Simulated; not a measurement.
# Be, PBE: a self-consistent calculation at fixed positions

Program: an electronic-structure code (development build), plane waves with its own PAW datasets. The system is an isolated atom, molecule or cluster in a periodic box.

## Input

Lengths are in Å, energies in eV and positions fractional. Keys for the starting density, mixing and convergence are left out.

```yaml
crystal:
  lattice:
    - [10.417547, 0.0, 0.0]
    - [0.0, 10.417547, 0.0]
    - [0.0, 0.0, 10.417547]
  atoms:
    - { symbol: Be, position: [0.5, 0.5, 0.5], spin: 1.0 }
kpoints:
  mp_grid: { grid: [1, 1, 1], shift: [0.0, 0.0, 0.0] }
magnetization:
  spin_polarized: true
scf:
  occupations: { method: gaussian, width: 0.07 }
hamiltonian:
  pseudopotentials: { kind: paw }
  xc: pbe
basis:
  ecutwfc: 420
total_charge: 1
```

## Result

- Free energy: -82.0382 eV per cell, -82.0382 eV per atom (its zero depends on the PAW datasets)
- Energy extrapolated to zero smearing: -82.0382 eV per cell
- Valence electrons: 1
- k-points at the start of the run: 1
- Spin: collinear
- Total spin moment of the cell: about 1.0 μB

Electrons near each atom are the smooth valence density's integral over a sphere (radii in Å: Be 1.31). The spheres may overlap, only waves up to 11 Å⁻¹ are summed, and the values aren't ionic charges. The spin moments are the program's own, from other spheres that don't overlap.

| Atom | Electrons | Spin moment, μB |
|---|---|---|
| Be 1 | 0.64 | 1.00 |

Long-wave Fourier components of the smooth valence density, as its integral over the cell times exp(-iG·r), in electrons:

| h k l | d, Å | Re | Im |
|---|---|---|---|
| 0 0 1 | 10.418 | -0.90 | 0.00 |
| 0 1 0 | 10.418 | -0.90 | 0.00 |
| 1 0 0 | 10.418 | -0.90 | 0.00 |
| 0 1 1 | 7.366 | 0.82 | 0.00 |
| 0 1 -1 | 7.366 | 0.82 | 0.00 |
| 1 0 1 | 7.366 | 0.82 | 0.00 |
| 1 0 -1 | 7.366 | 0.82 | 0.00 |
| 1 1 0 | 7.366 | 0.82 | 0.00 |
| 1 -1 0 | 7.366 | 0.82 | 0.00 |
| 1 1 1 | 6.015 | -0.74 | 0.00 |
| 1 1 -1 | 6.015 | -0.74 | 0.00 |
| 1 -1 1 | 6.015 | -0.74 | 0.00 |
| 1 -1 -1 | 6.015 | -0.74 | 0.00 |
| 0 0 2 | 5.209 | 0.67 | 0.00 |

This state isn't known to be the ground state.
